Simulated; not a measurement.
# Na4Br4, r2SCAN: a self-consistent calculation at fixed positions

Program: an electronic-structure code (development build), plane waves with its own PAW datasets. The cell is strained, with displaced atoms. It was generated, and needn't be a real material.

## Input

Lengths are in Å, energies in eV and positions fractional. Keys for the starting density, mixing and convergence are left out.

```yaml
crystal:
  lattice:
    - [-6.017484, 0.006053, 0.001656]
    - [-0.001656, -0.00047, 6.045703]
    - [3.001861, 6.016844, 3.021553]
  atoms:
    - { symbol: Na, position: [0.988236, 0.000743, 0.003375] }
    - { symbol: Na, position: [0.504761, 0.510867, 0.97042] }
    - { symbol: Na, position: [0.757435, 0.750275, 0.508053] }
    - { symbol: Na, position: [0.275417, 0.238893, 0.505672] }
    - { symbol: Br, position: [0.719402, 0.251941, 0.507838] }
    - { symbol: Br, position: [0.268101, 0.74695, 0.482697] }
    - { symbol: Br, position: [0.984917, 0.493484, 0.016351] }
    - { symbol: Br, position: [0.498419, 0.996261, 0.997792] }
kpoints:
  mp_grid: { grid: [4, 4, 3], shift: [0.0, 0.0, 0.0] }
magnetization:
  spin_polarized: false
scf:
  occupations: { method: methfessel_paxton, width: 0.1844 }
  lower_state_search: "off"
hamiltonian:
  pseudopotentials: { kind: paw }
  xc: r2scan
basis:
  ecutwfc: 500
```

## Result

- Free energy: -17140.1008 eV per cell, -2142.5126 eV per atom (its zero depends on the PAW datasets)
- Energy extrapolated to zero smearing: -17140.1008 eV per cell
- Valence electrons: 64
- k-points at the start of the run: 26
- Spin: not polarised

Electrons near each atom are the smooth valence density's integral over a sphere (radii in Å: Na 1.40, Br 1.40). The spheres may overlap, only waves up to 11 Å⁻¹ are summed, and the values aren't ionic charges.

| Atom | Electrons |
|---|---|
| Na 1 | 8.21 |
| Na 2 | 8.21 |
| Na 3 | 8.19 |
| Na 4 | 8.25 |
| Br 5 | 6.14 |
| Br 6 | 6.14 |
| Br 7 | 6.14 |
| Br 8 | 6.13 |

Long-wave Fourier components of the smooth valence density, as the integral over the cell of the density times exp(-iG·r), in electrons:

| h k l | d, Å | Re | Im |
|---|---|---|---|
| 0 0 1 | 6.020 | -0.11 | 1.15 |
| 0 1 0 | 5.403 | 0.42 | 0.40 |
| 0 1 1 | 5.402 | 0.43 | -0.52 |
| 1 0 0 | 5.387 | -2.62 | 1.33 |
| 1 0 -1 | 5.378 | 3.61 | 3.51 |
| 1 1 0 | 4.266 | -0.06 | 0.42 |
| 1 -1 -1 | 4.264 | -0.20 | 0.50 |
| 1 1 1 | 3.483 | 13.1 | -1.47 |
| 1 -1 0 | 3.482 | 13.1 | -1.52 |
| 1 1 -1 | 3.479 | 13.2 | -2.77 |
| 1 -1 -2 | 3.477 | 13.2 | -2.81 |
| 0 1 -1 | 3.344 | -0.58 | 1.37 |
| 0 1 2 | 3.344 | -0.15 | -1.76 |
| 1 0 1 | 3.342 | 1.28 | -0.87 |

This state isn't known to be the ground state.
